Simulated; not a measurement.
# Ba3Ge2Al2, revPBE: a self-consistent calculation at fixed positions

Program: an electronic-structure code (development build), plane waves with its own PAW datasets. The cell is a known structure type with other elements put in, at an estimated volume. It was generated, and needn't be a real material.

## Input

Lengths are in Å, energies in eV and positions fractional. Keys for the starting density, mixing and convergence are left out.

```yaml
crystal:
  lattice:
    - [0.0, 0.0, 5.05978]
    - [4.186442, 0.0, 0.0]
    - [2.093221, 9.744134, -2.52989]
  atoms:
    - { symbol: Ba, position: [0.0, 0.5, 0.0] }
    - { symbol: Ge, position: [0.3665, 0.6335, 0.733] }
    - { symbol: Ge, position: [0.6335, 0.3665, 0.267] }
    - { symbol: Al, position: [0.4357, 0.0643, 0.8714] }
    - { symbol: Al, position: [0.5643, 0.9357, 0.1286] }
    - { symbol: Ba, position: [0.185, 0.815, 0.37] }
    - { symbol: Ba, position: [0.815, 0.185, 0.63] }
kpoints:
  mp_grid: { grid: [4, 5, 2], shift: [0.0, 0.0, 0.0] }
magnetization:
  spin_polarized: false
scf:
  occupations: { method: fermi_dirac }
  lower_state_search: "off"
hamiltonian:
  pseudopotentials: { kind: paw }
  xc: revpbe
basis:
  ecutwfc: 420
```

## Result

- Free energy: -27549.5988 eV per cell, -3935.6570 eV per atom (its zero depends on the PAW datasets)
- Energy extrapolated to zero smearing: -27549.5382 eV per cell
- Valence electrons: 64
- k-points at the start of the run: 22
- Spin: not polarised

Electrons near each atom are the smooth valence density's integral over a sphere (radii in Å: Ba 1.40, Ge 1.40, Al 1.40). The spheres may overlap, only waves up to 11 Å⁻¹ are summed, and the values aren't ionic charges.

| Atom | Electrons |
|---|---|
| Ba 1 | 7.41 |
| Ge 2 | 13.02 |
| Ge 3 | 13.02 |
| Al 4 | 2.21 |
| Al 5 | 2.21 |
| Ba 6 | 7.37 |
| Ba 7 | 7.37 |

Long-wave Fourier components of the smooth valence density, as its integral over the cell times exp(-iG·r), in electrons:

| h k l | d, Å | Re | Im |
|---|---|---|---|
| 0 0 1 | 9.744 | -2.44 | 0.00 |
| 1 0 0 | 4.897 | -7.79 | 0.00 |
| 1 0 -1 | 4.897 | -7.79 | 0.00 |
| 0 0 2 | 4.872 | -18.2 | 0.00 |
| 0 1 0 | 4.093 | -13.9 | 0.00 |
| 0 1 1 | 4.093 | -13.9 | 0.00 |
| 1 0 1 | 3.992 | 12.8 | 0.00 |
| 1 0 -2 | 3.992 | 12.8 | 0.00 |
| 0 1 2 | 3.519 | 5.28 | 0.00 |
| 0 1 -1 | 3.519 | 5.27 | 0.00 |
| 0 0 3 | 3.248 | 15.7 | 0.00 |
| 1 1 0 | 3.225 | 22.8 | 0.00 |
| 1 -1 -1 | 3.225 | 22.8 | 0.00 |
| 1 0 2 | 3.088 | 20.2 | 0.00 |

This state isn't known to be the ground state.
